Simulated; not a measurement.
# NdRh2Ru3, a composed functional: a self-consistent calculation at fixed positions

Program: an electronic-structure code (development build), plane waves with its own PAW datasets. The cell is a known structure type with other elements put in, at an estimated volume. It was generated, and needn't be a real material.

## Input

Lengths are in Å, energies in eV and positions fractional. Keys for the starting density, mixing and convergence are left out.

```yaml
crystal:
  lattice:
    - [5.881686, 0.0, 0.0]
    - [-2.940843, 5.093691, 0.0]
    - [0.0, 0.0, 3.1968]
  atoms:
    - { symbol: Nd, position: [0.0, 0.0, 0.0] }
    - { symbol: Rh, position: [0.3333, 0.6667, 0.0] }
    - { symbol: Rh, position: [0.6666, 0.3333, 0.0] }
    - { symbol: Ru, position: [0.5, 0.0, 0.5] }
    - { symbol: Ru, position: [0.5, 0.5, 0.5] }
    - { symbol: Ru, position: [0.0, 0.5, 0.5] }
kpoints:
  mp_grid: { grid: [4, 4, 6], shift: [0.0, 0.0, 0.5] }
magnetization:
  spin_polarized: false
scf:
  occupations: { method: fermi_dirac }
  lower_state_search: "off"
hamiltonian:
  pseudopotentials: { kind: paw }
  xc:
    exchange: { pbe: { weight: 1.0, kappa: 1.24, mu: 0.2403 } }
    correlation: lda
basis:
  ecutwfc: 420
```

## Result

- Free energy: -38216.3542 eV per cell, -6369.3924 eV per atom (its zero depends on the PAW datasets)
- Energy extrapolated to zero smearing: -38216.0234 eV per cell
- Valence electrons: 96
- k-points at the start of the run: 21
- Spin: not polarised

Electrons near each atom are the smooth valence density's integral over a sphere (radii in Å: Nd 1.40, Rh 1.40, Ru 1.40). The spheres may overlap, only waves up to 11 Å⁻¹ are summed, and the values aren't ionic charges.

| Atom | Electrons |
|---|---|
| Nd 1 | 11.62 |
| Rh 2 | 17.31 |
| Rh 3 | 17.31 |
| Ru 4 | 15.76 |
| Ru 5 | 15.76 |
| Ru 6 | 15.76 |

Long-wave Fourier components of the smooth valence density, as its integral over the cell times exp(-iG·r), in electrons:

| h k l | d, Å | Re | Im |
|---|---|---|---|
| 0 1 0 | 5.094 | -17.2 | 0.00 |
| 1 0 0 | 5.094 | -17.2 | 0.00 |
| 1 -1 0 | 5.094 | -17.2 | 0.00 |
| 0 0 1 | 3.197 | -1.13 | 0.00 |
| 1 1 0 | 2.941 | 17.9 | 0.01 |
| 1 -2 0 | 2.941 | 17.9 | 0.01 |
| 2 -1 0 | 2.941 | 17.9 | 0.01 |
| 0 1 1 | 2.708 | 4.67 | 0.00 |
| 0 1 -1 | 2.708 | 4.67 | 0.00 |
| 1 0 1 | 2.708 | 4.66 | 0.00 |
| 1 0 -1 | 2.708 | 4.66 | 0.00 |
| 1 -1 1 | 2.708 | 4.66 | 0.00 |
| 1 -1 -1 | 2.708 | 4.66 | 0.00 |
| 0 2 0 | 2.547 | 20.6 | 0.00 |

This state isn't known to be the ground state.
